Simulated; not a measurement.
# Mg2Sb2La, PBE: a self-consistent calculation at fixed positions

Program: an electronic-structure code (development build), plane waves with its own PAW datasets. The cell is a known structure type with other elements put in, then strained and with its atoms displaced. It was generated, and needn't be a real material.

## Input

Lengths are in Å, energies in eV and positions fractional. Keys for the starting density, mixing and convergence are left out.

```yaml
crystal:
  lattice:
    - [-0.024023, 4.535917, 0.006509]
    - [4.63048, -0.024023, 0.027863]
    - [2.268715, 2.247885, -5.768345]
  atoms:
    - { symbol: Mg, position: [0.761978, 0.213463, 0.442387] }
    - { symbol: Mg, position: [0.241627, 0.726668, 0.531622] }
    - { symbol: Sb, position: [0.416574, 0.325608, 0.249322] }
    - { symbol: Sb, position: [0.72562, 0.586999, 0.74945] }
    - { symbol: La, position: [0.99165, 0.935783, 0.002218] }
kpoints:
  mp_grid: { grid: [4, 4, 3], shift: [0.5, 0.0, 0.0] }
magnetization:
  spin_polarized: false
scf:
  occupations: { method: fermi_dirac }
  lower_state_search: "off"
hamiltonian:
  pseudopotentials: { kind: paw }
  xc: pbe
basis:
  ecutwfc: 420
```

## Result

- Free energy: -23066.6192 eV per cell, -4613.3238 eV per atom (its zero depends on the PAW datasets)
- Energy extrapolated to zero smearing: -23066.5845 eV per cell
- Valence electrons: 61
- k-points at the start of the run: 24
- Spin: not polarised

Electrons near each atom are the smooth valence density's integral over a sphere (radii in Å: Mg 1.40, Sb 1.40, La 1.40). The spheres may overlap, only waves up to 11 Å⁻¹ are summed, and the values aren't ionic charges.

| Atom | Electrons |
|---|---|
| Mg 1 | 9.29 |
| Mg 2 | 9.37 |
| Sb 3 | 13.43 |
| Sb 4 | 13.41 |
| La 5 | 8.22 |

Long-wave Fourier components of the smooth valence density, as its integral over the cell times exp(-iG·r), in electrons:

| h k l | d, Å | Re | Im |
|---|---|---|---|
| 0 0 1 | 5.785 | -8.91 | -1.49 |
| 0 1 0 | 4.317 | -8.33 | -1.52 |
| 0 1 1 | 4.281 | -15.1 | -3.51 |
| 1 0 0 | 4.227 | -4.08 | 5.85 |
| 1 0 1 | 4.219 | -6.99 | 8.51 |
| 1 -1 0 | 3.257 | 4.09 | -11.2 |
| 1 1 1 | 3.223 | 8.52 | -4.80 |
| 0 1 -1 | 2.981 | 19.5 | 5.44 |
| 0 1 2 | 2.946 | 22.6 | 7.50 |
| 1 0 -1 | 2.942 | 12.1 | -5.64 |
| 1 0 2 | 2.934 | 6.12 | -5.20 |
| 0 0 2 | 2.893 | -2.00 | 1.68 |
| 1 -1 1 | 2.846 | 18.7 | -4.43 |
| 1 -1 -1 | 2.831 | 13.7 | -2.94 |

This state isn't known to be the ground state.
